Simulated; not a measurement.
# AlNa3Te8, r2SCAN: a self-consistent calculation at fixed positions

Program: an electronic-structure code (development build), plane waves with its own PAW datasets. The cell is a crystal's, with a point defect. It was generated, and needn't be a real material.

## Input

Lengths are in Å, energies in eV and positions fractional. Keys for the starting density, mixing and convergence are left out.

```yaml
crystal:
  lattice:
    - [0.006243, 6.940234, -0.003129]
    - [6.991064, 0.006243, 0.018413]
    - [3.480267, 3.476364, -6.926236]
  atoms:
    - { symbol: Al, position: [0.059128, 0.948464, 0.013934] }
    - { symbol: Na, position: [0.752631, 0.250802, 0.49073] }
    - { symbol: Na, position: [0.25479, 0.79169, 0.491856] }
    - { symbol: Te, position: [0.332986, 0.325246, 0.77637] }
    - { symbol: Te, position: [0.334898, 0.916154, 0.78597] }
    - { symbol: Te, position: [0.868161, 0.837545, 0.812182] }
    - { symbol: Te, position: [0.839659, 0.346872, 0.764209] }
    - { symbol: Te, position: [0.635523, 0.080702, 0.273779] }
    - { symbol: Te, position: [0.616262, 0.630569, 0.271995] }
    - { symbol: Te, position: [0.099391, 0.603819, 0.264826] }
    - { symbol: Te, position: [0.113729, 0.090614, 0.24537] }
    - { symbol: Na, position: [0.480177, 0.458093, 0.012997] }
kpoints:
  mp_grid: { grid: [3, 3, 3], shift: [0.5, 0.5, 0.0] }
magnetization:
  spin_polarized: false
scf:
  occupations: { method: fermi_dirac }
  lower_state_search: "off"
hamiltonian:
  pseudopotentials: { kind: paw }
  xc: r2scan
basis:
  ecutwfc: 500
```

## Result

- Free energy: -60963.9045 eV per cell, -5080.3254 eV per atom (its zero depends on the PAW datasets)
- Energy extrapolated to zero smearing: -60963.7844 eV per cell
- Valence electrons: 158
- k-points at the start of the run: 14
- Spin: not polarised

Electrons near each atom are the smooth valence density's integral over a sphere (radii in Å: Al 1.40, Na 1.40, Te 1.40). The spheres may overlap, only waves up to 11 Å⁻¹ are summed, and the values aren't ionic charges.

| Atom | Electrons |
|---|---|
| Al 1 | 2.55 |
| Na 2 | 8.45 |
| Na 3 | 8.44 |
| Te 4 | 14.09 |
| Te 5 | 14.34 |
| Te 6 | 14.03 |
| Te 7 | 14.00 |
| Te 8 | 14.05 |
| Te 9 | 14.00 |
| Te 10 | 14.13 |
| Te 11 | 14.13 |
| Na 12 | 8.37 |

Long-wave Fourier components of the smooth valence density, as its integral over the cell times exp(-iG·r), in electrons:

| h k l | d, Å | Re | Im |
|---|---|---|---|
| 0 0 1 | 6.934 | 1.09 | -3.13 |
| 0 1 0 | 6.256 | 4.42 | -2.36 |
| 0 1 1 | 6.229 | 6.39 | 1.70 |
| 1 0 1 | 6.209 | 1.94 | -3.32 |
| 1 0 0 | 6.204 | -1.19 | -1.22 |
| 1 1 1 | 4.930 | -5.69 | 1.85 |
| 1 -1 0 | 4.921 | -4.63 | -10.5 |
| 1 1 0 | 4.024 | 14.9 | -1.33 |
| 1 -1 1 | 4.021 | 38.2 | -2.99 |
| 1 1 2 | 4.012 | 21.8 | 0.07 |
| 1 -1 -1 | 4.005 | 15.6 | -3.30 |
| 0 1 -1 | 3.865 | -12.2 | -1.19 |
| 1 0 2 | 3.849 | -13.8 | -0.23 |
| 0 1 2 | 3.846 | -15.4 | 6.93 |

This state isn't known to be the ground state.
